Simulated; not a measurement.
# GeTe4SrLi2, PBE: a self-consistent calculation at fixed positions

Program: an electronic-structure code (development build), plane waves with its own PAW datasets. The cell is disordered. It was generated, and needn't be a real material.

## Input

Lengths are in Å, energies in eV and positions fractional. Keys for the starting density, mixing and convergence are left out.

```yaml
crystal:
  lattice:
    - [6.406609, 0.019953, -0.790504]
    - [-0.448789, 6.840572, 0.863006]
    - [-0.160909, -1.916973, 4.984604]
  atoms:
    - { symbol: Ge, position: [0.564966, 0.67335, 0.867425] }
    - { symbol: Te, position: [0.367059, 0.545404, 0.334097] }
    - { symbol: Te, position: [0.479707, 0.260388, 0.875477] }
    - { symbol: Te, position: [0.011097, 0.724771, 0.082045] }
    - { symbol: Te, position: [0.165876, 0.896985, 0.66295] }
    - { symbol: Sr, position: [0.69954, 0.057141, 0.357977] }
    - { symbol: Li, position: [0.02025, 0.284455, 0.916517] }
    - { symbol: Li, position: [0.849886, 0.544732, 0.518525] }
kpoints:
  mp_grid: { grid: [3, 3, 4], shift: [0.5, 0.5, 0.5] }
magnetization:
  spin_polarized: false
scf:
  occupations: { method: fermi_dirac }
  lower_state_search: "off"
hamiltonian:
  pseudopotentials: { kind: paw }
  xc: pbe
basis:
  ecutwfc: 420
```

## Result

- Free energy: -36169.7512 eV per cell, -4521.2189 eV per atom (its zero depends on the PAW datasets)
- Energy extrapolated to zero smearing: -36169.6713 eV per cell
- Valence electrons: 94
- k-points at the start of the run: 18
- Spin: not polarised

Electrons near each atom are the smooth valence density's integral over a sphere (radii in Å: Ge 1.40, Te 1.40, Sr 1.40, Li 1.40). The spheres may overlap, only waves up to 11 Å⁻¹ are summed, and the values aren't ionic charges.

| Atom | Electrons |
|---|---|
| Ge 1 | 12.68 |
| Te 2 | 14.08 |
| Te 3 | 14.11 |
| Te 4 | 14.11 |
| Te 5 | 14.10 |
| Sr 6 | 8.00 |
| Li 7 | 2.48 |
| Li 8 | 2.53 |

Long-wave Fourier components of the smooth valence density, as its integral over the cell times exp(-iG·r), in electrons:

| h k l | d, Å | Re | Im |
|---|---|---|---|
| 0 1 0 | 6.668 | -6.77 | 19.0 |
| 1 0 0 | 6.344 | -12.4 | -10.8 |
| 0 0 1 | 5.117 | 10.5 | 7.49 |
| 1 -1 0 | 4.887 | 7.57 | -13.2 |
| 0 1 -1 | 4.665 | -10.4 | -7.68 |
| 1 0 -1 | 4.358 | -5.53 | 12.5 |
| 1 1 0 | 4.352 | 18.2 | 17.5 |
| 1 1 -1 | 3.896 | -30.6 | 5.18 |
| 1 0 1 | 3.690 | 0.30 | -1.59 |
| 0 1 1 | 3.641 | -3.78 | 10.7 |
| 1 -1 1 | 3.634 | 23.4 | -4.63 |
| 1 -1 -1 | 3.442 | -11.4 | -16.1 |
| 0 2 0 | 3.334 | -10.5 | -9.53 |
| 0 2 -1 | 3.183 | -18.0 | 9.15 |

This state isn't known to be the ground state.
